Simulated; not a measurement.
# Bi2I6, HSE06: a self-consistent calculation at fixed positions

Program: an electronic-structure code (development build), plane waves with its own PAW datasets. The cell matches entry 8104287 of the Crystallography Open Database, at 0.988 times its volume per atom.

## Input

Lengths are in Å, energies in eV and positions fractional. Keys for the starting density, mixing and convergence are left out.

```yaml
crystal:
  lattice:
    - [3.742704, 6.482546, 0.0]
    - [-3.742704, 6.482546, 0.0]
    - [0.0, -4.321697, 6.87789]
  atoms:
    - { symbol: Bi, position: [0.1667, 0.1667, 0.5001] }
    - { symbol: Bi, position: [0.8333, 0.8333, 0.4999] }
    - { symbol: I, position: [0.422, 0.0785, 0.2415] }
    - { symbol: I, position: [0.741, 0.422, 0.2415] }
    - { symbol: I, position: [0.0785, 0.741, 0.2415] }
    - { symbol: I, position: [0.578, 0.9215, 0.7585] }
    - { symbol: I, position: [0.259, 0.578, 0.7585] }
    - { symbol: I, position: [0.9215, 0.259, 0.7585] }
kpoints:
  mp_grid: { grid: [2, 2, 2], shift: [0, 0, 0] }
magnetization:
  spin_polarized: false
scf:
  occupations: { method: gaussian, width: 0.0261 }
hamiltonian:
  pseudopotentials: { kind: paw }
  xc: hse06
total_charge: -1
basis:
  ecutwfc: 420
```

## Result

The hybrid ran on the mesh above. Its free energy and density were then corrected to a 3×3×3 mesh, by adding the change that a PBE run showed between the two meshes.

- Free energy: -69901.8874 eV per cell, -8737.7359 eV per atom (its zero depends on the PAW datasets)
- Valence electrons: 133
- k-points at the start of the run: 4
- Spin: not polarised

Electrons near each atom are the smooth valence density's integral over a sphere (radii in Å: Bi 1.40, I 1.40). The spheres may overlap, only waves up to 11 Å⁻¹ are summed, and the values aren't ionic charges.

| Atom | Electrons |
|---|---|
| Bi 1 | 12.68 |
| Bi 2 | 12.68 |
| I 3 | 15.12 |
| I 4 | 15.12 |
| I 5 | 15.12 |
| I 6 | 15.12 |
| I 7 | 15.12 |
| I 8 | 15.12 |

Long-wave Fourier components of the smooth valence density, as its integral over the cell times exp(-iG·r), in electrons:

| h k l | d, Å | Re | Im |
|---|---|---|---|
| 0 0 1 | 6.878 | -20.9 | 0.00 |
| 0 1 0 | 6.184 | 10.7 | 0.00 |
| 1 0 0 | 6.184 | 10.7 | 0.00 |
| 1 1 -1 | 6.184 | 10.7 | 0.00 |
| 0 1 -1 | 5.489 | -13.5 | 0.00 |
| 1 0 -1 | 5.489 | -13.5 | 0.00 |
| 1 1 0 | 5.489 | -13.5 | 0.00 |
| 0 1 1 | 4.036 | -8.68 | 0.00 |
| 1 0 1 | 4.036 | -8.68 | 0.00 |
| 1 1 -2 | 4.036 | -8.68 | 0.00 |
| 1 -1 0 | 3.743 | -16.6 | 0.00 |
| 1 2 -1 | 3.743 | -16.6 | 0.00 |
| 2 1 -1 | 3.743 | -16.6 | 0.00 |
| 0 1 -2 | 3.481 | 10.1 | 0.00 |

This state isn't known to be the ground state.
